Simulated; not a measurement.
# Lu4Si4Mn4, r2SCAN: a self-consistent calculation at fixed positions

Program: an electronic-structure code (development build), plane waves with its own PAW datasets. The cell is strained, with displaced atoms. It was generated, and needn't be a real material.

## Input

Lengths are in Å, energies in eV and positions fractional. Keys for the starting density, mixing and convergence are left out.

```yaml
crystal:
  lattice:
    - [6.779431, 0.017708, -0.009831]
    - [0.010287, 4.106151, 0.053182]
    - [-0.011299, 0.105223, 7.425892]
  atoms:
    - { symbol: Lu, position: [0.025663, 0.245857, 0.695214] }
    - { symbol: Lu, position: [0.47244, 0.744997, 0.167468] }
    - { symbol: Lu, position: [0.515198, 0.239717, 0.828771] }
    - { symbol: Lu, position: [0.972144, 0.74255, 0.326292] }
    - { symbol: Si, position: [0.282288, 0.243628, 0.373163] }
    - { symbol: Si, position: [0.227615, 0.752683, 0.870315] }
    - { symbol: Si, position: [0.785884, 0.24032, 0.12624] }
    - { symbol: Si, position: [0.733753, 0.733394, 0.629078] }
    - { symbol: Mn, position: [0.119631, 0.259505, 0.047262] }
    - { symbol: Mn, position: [0.377048, 0.761764, 0.556129] }
    - { symbol: Mn, position: [0.627432, 0.23506, 0.447062] }
    - { symbol: Mn, position: [0.865283, 0.751264, 0.940412] }
kpoints:
  mp_grid: { grid: [3, 5, 3], shift: [0.5, 0.5, 0.0] }
magnetization:
  spin_polarized: false
scf:
  occupations: { method: fermi_dirac }
  lower_state_search: "off"
hamiltonian:
  pseudopotentials: { kind: paw }
  xc: r2scan
basis:
  ecutwfc: 500
```

## Result

- Free energy: -77149.8804 eV per cell, -6429.1567 eV per atom (its zero depends on the PAW datasets)
- Energy extrapolated to zero smearing: -77149.6144 eV per cell
- Valence electrons: 176
- k-points at the start of the run: 23
- Spin: not polarised

Electrons near each atom are the smooth valence density's integral over a sphere (radii in Å: Lu 1.40, Si 1.40, Mn 1.40). The spheres may overlap, only waves up to 11 Å⁻¹ are summed, and the values aren't ionic charges.

| Atom | Electrons |
|---|---|
| Lu 1 | 23.03 |
| Lu 2 | 22.97 |
| Lu 3 | 22.98 |
| Lu 4 | 22.95 |
| Si 5 | 3.56 |
| Si 6 | 3.67 |
| Si 7 | 3.64 |
| Si 8 | 3.60 |
| Mn 9 | 14.70 |
| Mn 10 | 14.60 |
| Mn 11 | 14.58 |
| Mn 12 | 14.65 |

Long-wave Fourier components of the smooth valence density, as the integral over the cell of the density times exp(-iG·r), in electrons:

| h k l | d, Å | Re | Im |
|---|---|---|---|
| 0 0 1 | 7.424 | 4.04 | 2.92 |
| 1 0 0 | 6.779 | -0.26 | -0.26 |
| 1 0 -1 | 5.014 | -3.24 | -2.05 |
| 1 0 1 | 4.998 | -0.13 | -0.25 |
| 0 1 0 | 4.105 | 1.71 | 0.04 |
| 0 0 2 | 3.712 | -9.95 | 4.12 |
| 0 1 1 | 3.634 | 45.7 | 0.64 |
| 0 1 -1 | 3.552 | -48.9 | -4.91 |
| 1 1 0 | 3.519 | -4.27 | -0.37 |
| 1 -1 0 | 3.503 | -1.26 | 1.43 |
| 2 0 0 | 3.390 | 63.7 | 3.74 |
| 1 0 -2 | 3.260 | 17.6 | -2.81 |
| 1 0 2 | 3.252 | -27.7 | 5.33 |
| 1 1 1 | 3.207 | -18.0 | -4.65 |

This state isn't known to be the ground state. Spin polarisation was switched off, and a magnetic state may lie much lower.
